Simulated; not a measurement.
# PLiS4Ag, PBE: a self-consistent calculation at fixed positions

Program: an electronic-structure code (development build), plane waves with its own PAW datasets. The cell is a known structure type with other elements put in, then strained and with its atoms displaced. It was generated, and needn't be a real material.

## Input

Lengths are in Å, energies in eV and positions fractional. Keys for the starting density, mixing and convergence are left out.

```yaml
crystal:
  lattice:
    - [0.006029, 5.794503, 0.04973]
    - [5.738156, 0.006029, -0.103094]
    - [2.95217, 2.861638, -4.607016]
  atoms:
    - { symbol: P, position: [0.717594, 0.234668, 0.519631] }
    - { symbol: Li, position: [0.495658, 0.513947, 0.983344] }
    - { symbol: S, position: [0.430844, 0.937162, 0.69608] }
    - { symbol: S, position: [0.038357, 0.130926, 0.299558] }
    - { symbol: S, position: [0.842124, 0.336789, 0.728329] }
    - { symbol: S, position: [0.665083, 0.560219, 0.278781] }
    - { symbol: Ag, position: [0.997134, 0.018743, 0.994752] }
kpoints:
  mp_grid: { grid: [4, 4, 4], shift: [0.5, 0.5, 0.0] }
magnetization:
  spin_polarized: false
scf:
  occupations: { method: fermi_dirac }
  lower_state_search: "off"
hamiltonian:
  pseudopotentials: { kind: paw }
  xc: pbe
basis:
  ecutwfc: 420
```

## Result

- Free energy: -12160.5969 eV per cell, -1737.2281 eV per atom (its zero depends on the PAW datasets)
- Energy extrapolated to zero smearing: -12160.5215 eV per cell
- Valence electrons: 51
- k-points at the start of the run: 32
- Spin: not polarised

Electrons near each atom are the smooth valence density's integral over a sphere (radii in Å: P 1.39, Li 1.40, S 1.32, Ag 1.40). The spheres may overlap, only waves up to 11 Å⁻¹ are summed, and the values aren't ionic charges.

| Atom | Electrons |
|---|---|
| P 1 | 6.39 |
| Li 2 | 2.73 |
| S 3 | 5.72 |
| S 4 | 5.51 |
| S 5 | 5.56 |
| S 6 | 5.69 |
| Ag 7 | 18.23 |

Long-wave Fourier components of the smooth valence density, as its integral over the cell times exp(-iG·r), in electrons:

| h k l | d, Å | Re | Im |
|---|---|---|---|
| 0 1 1 | 4.940 | 13.2 | 5.27 |
| 1 0 0 | 4.934 | 13.5 | 8.04 |
| 1 0 1 | 4.859 | 14.8 | -6.20 |
| 0 1 0 | 4.785 | 14.5 | -8.50 |
| 0 0 1 | 4.578 | 10.7 | 1.08 |
| 1 1 1 | 4.081 | 13.5 | -1.45 |
| 1 -1 0 | 4.071 | 12.8 | 1.71 |
| 1 -1 -1 | 3.100 | 16.8 | 11.3 |
| 1 1 2 | 3.067 | 15.7 | 10.1 |
| 1 1 0 | 3.026 | 17.1 | -10.1 |
| 1 -1 1 | 2.987 | 15.8 | -6.70 |
| 2 0 1 | 2.897 | 7.52 | 1.08 |
| 0 2 1 | 2.868 | 6.95 | -3.35 |
| 0 1 2 | 2.735 | 10.6 | -1.22 |

This state isn't known to be the ground state.
